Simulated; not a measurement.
# MgCNi3, r2SCAN: a self-consistent calculation at fixed positions

Program: an electronic-structure code (development build), plane waves with its own PAW datasets. The cell is strained, with displaced atoms. It was generated, and needn't be a real material.

## Input

Lengths are in Å, energies in eV and positions fractional. Keys for the starting density, mixing and convergence are left out.

```yaml
crystal:
  lattice:
    - [3.842268, -0.000274, 0.058724]
    - [-0.000274, 3.830249, 0.044171]
    - [0.058724, 0.044171, 3.693627]
  atoms:
    - { symbol: Mg, position: [0.994342, 0.017842, 0.003843] }
    - { symbol: C, position: [0.499267, 0.498808, 0.48853] }
    - { symbol: Ni, position: [0.990127, 0.4925, 0.503664] }
    - { symbol: Ni, position: [0.498489, 0.009862, 0.503667] }
    - { symbol: Ni, position: [0.499881, 0.503423, 0.005752] }
kpoints:
  mp_grid: { grid: [5, 5, 5], shift: [0.5, 0.5, 0.0] }
magnetization:
  spin_polarized: false
scf:
  occupations: { method: fermi_dirac }
  lower_state_search: "off"
hamiltonian:
  pseudopotentials: { kind: paw }
  xc: r2scan
basis:
  ecutwfc: 500
```

## Result

- Free energy: -19714.4371 eV per cell, -3942.8874 eV per atom (its zero depends on the PAW datasets)
- Energy extrapolated to zero smearing: -19714.3819 eV per cell
- Valence electrons: 68
- k-points at the start of the run: 63
- Spin: not polarised

Electrons near each atom are the smooth valence density's integral over a sphere (radii in Å: Mg 1.40, C 1.06, Ni 1.38). The spheres may overlap, only waves up to 11 Å⁻¹ are summed, and the values aren't ionic charges.

| Atom | Electrons |
|---|---|
| Mg 1 | 9.25 |
| C 2 | 4.23 |
| Ni 3 | 18.21 |
| Ni 4 | 18.23 |
| Ni 5 | 18.44 |

Long-wave Fourier components of the smooth valence density, as its integral over the cell times exp(-iG·r), in electrons:

| h k l | d, Å | Re | Im |
|---|---|---|---|
| 1 0 0 | 3.841 | -10.0 | 1.06 |
| 0 1 0 | 3.829 | -10.1 | -2.24 |
| 0 0 1 | 3.692 | -9.86 | -0.25 |
| 1 -1 0 | 2.713 | -4.19 | 0.16 |
| 1 1 0 | 2.711 | -4.07 | -1.50 |
| 1 0 1 | 2.704 | -4.13 | 0.03 |
| 0 1 1 | 2.689 | -4.13 | 1.42 |
| 0 1 -1 | 2.627 | -4.15 | 0.48 |
| 1 0 -1 | 2.621 | -4.07 | -0.89 |
| 1 1 1 | 2.226 | 38.6 | -1.28 |
| 1 -1 1 | 2.192 | 38.3 | 0.94 |
| 1 -1 -1 | 2.180 | 38.0 | 3.30 |
| 1 1 -1 | 2.146 | 37.7 | 1.09 |
| 2 0 0 | 1.920 | 36.9 | 1.88 |

This state isn't known to be the ground state.
